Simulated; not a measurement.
# NOH4C, a composed functional: a self-consistent calculation at fixed positions

Program: an electronic-structure code (development build), plane waves with its own PAW datasets. The system is an isolated atom, molecule or cluster in a periodic box.

## Input

Lengths are in Å, energies in eV and positions fractional. Keys for the starting density, mixing and convergence are left out.

```yaml
crystal:
  lattice:
    - [14.258405, 0.0, 0.0]
    - [0.0, 14.258405, 0.0]
    - [0.0, 0.0, 14.258405]
  atoms:
    - { symbol: "N", position: [0.5, 0.5, 0.5] }
    - { symbol: O, position: [0.571986851, 0.5, 0.549939476] }
    - { symbol: H, position: [0.560433969, 0.5, 0.617040061] }
    - { symbol: C, position: [0.419470815, 0.5, 0.555865554] }
    - { symbol: H, position: [0.439876306, 0.5, 0.62953799] }
    - { symbol: H, position: [0.378176345, 0.562495594, 0.540598613] }
    - { symbol: H, position: [0.378176345, 0.437504406, 0.540598613] }
kpoints:
  mp_grid: { grid: [1, 1, 1], shift: [0.0, 0.0, 0.0] }
magnetization:
  spin_polarized: true
scf:
  occupations: { method: gaussian, width: 0.0213 }
hamiltonian:
  pseudopotentials: { kind: paw }
  xc: { exchange: b88, correlation: pbe }
basis:
  ecutwfc: 420
```

## Result

- Free energy: -1266.2070 eV per cell, -180.8867 eV per atom (its zero depends on the PAW datasets)
- Energy extrapolated to zero smearing: -1266.2070 eV per cell
- Valence electrons: 19
- k-points at the start of the run: 1
- Spin: collinear
- Total spin moment of the cell: about 1.0 μB

Electrons near each atom are the smooth valence density's integral over a sphere (radii in Å: N 1.02, O 0.95, H 0.66, C 1.06). The spheres may overlap, only waves up to 11 Å⁻¹ are summed, and the values aren't ionic charges. The spin moments are the program's own, from other spheres that don't overlap.

| Atom | Electrons | Spin moment, μB |
|---|---|---|
| N 1 | 5.69 | 0.31 |
| O 2 | 6.18 | 0.09 |
| H 3 | 1.05 | 0.00 |
| C 4 | 4.86 | -0.01 |
| H 5 | 0.89 | 0.00 |
| H 6 | 0.87 | 0.02 |
| H 7 | 0.87 | 0.02 |

Long-wave Fourier components of the smooth valence density, as its integral over the cell times exp(-iG·r), in electrons:

| h k l | d, Å | Re | Im |
|---|---|---|---|
| 0 0 1 | 14.258 | -17.5 | 4.83 |
| 0 1 0 | 14.258 | -18.5 | 0.00 |
| 1 0 0 | 14.258 | -16.9 | -0.57 |
| 0 1 1 | 10.082 | 17.0 | -4.70 |
| 0 1 -1 | 10.082 | 17.0 | 4.70 |
| 1 0 1 | 10.082 | 15.8 | -3.69 |
| 1 0 -1 | 10.082 | 15.3 | 4.64 |
| 1 1 0 | 10.082 | 16.4 | 0.46 |
| 1 -1 0 | 10.082 | 16.4 | 0.46 |
| 1 1 1 | 8.232 | -15.4 | 3.70 |
| 1 1 -1 | 8.232 | -15.0 | -4.43 |
| 1 -1 1 | 8.232 | -15.4 | 3.70 |
| 1 -1 -1 | 8.232 | -15.0 | -4.43 |
| 0 0 2 | 7.129 | 13.7 | -8.13 |

This state isn't known to be the ground state.
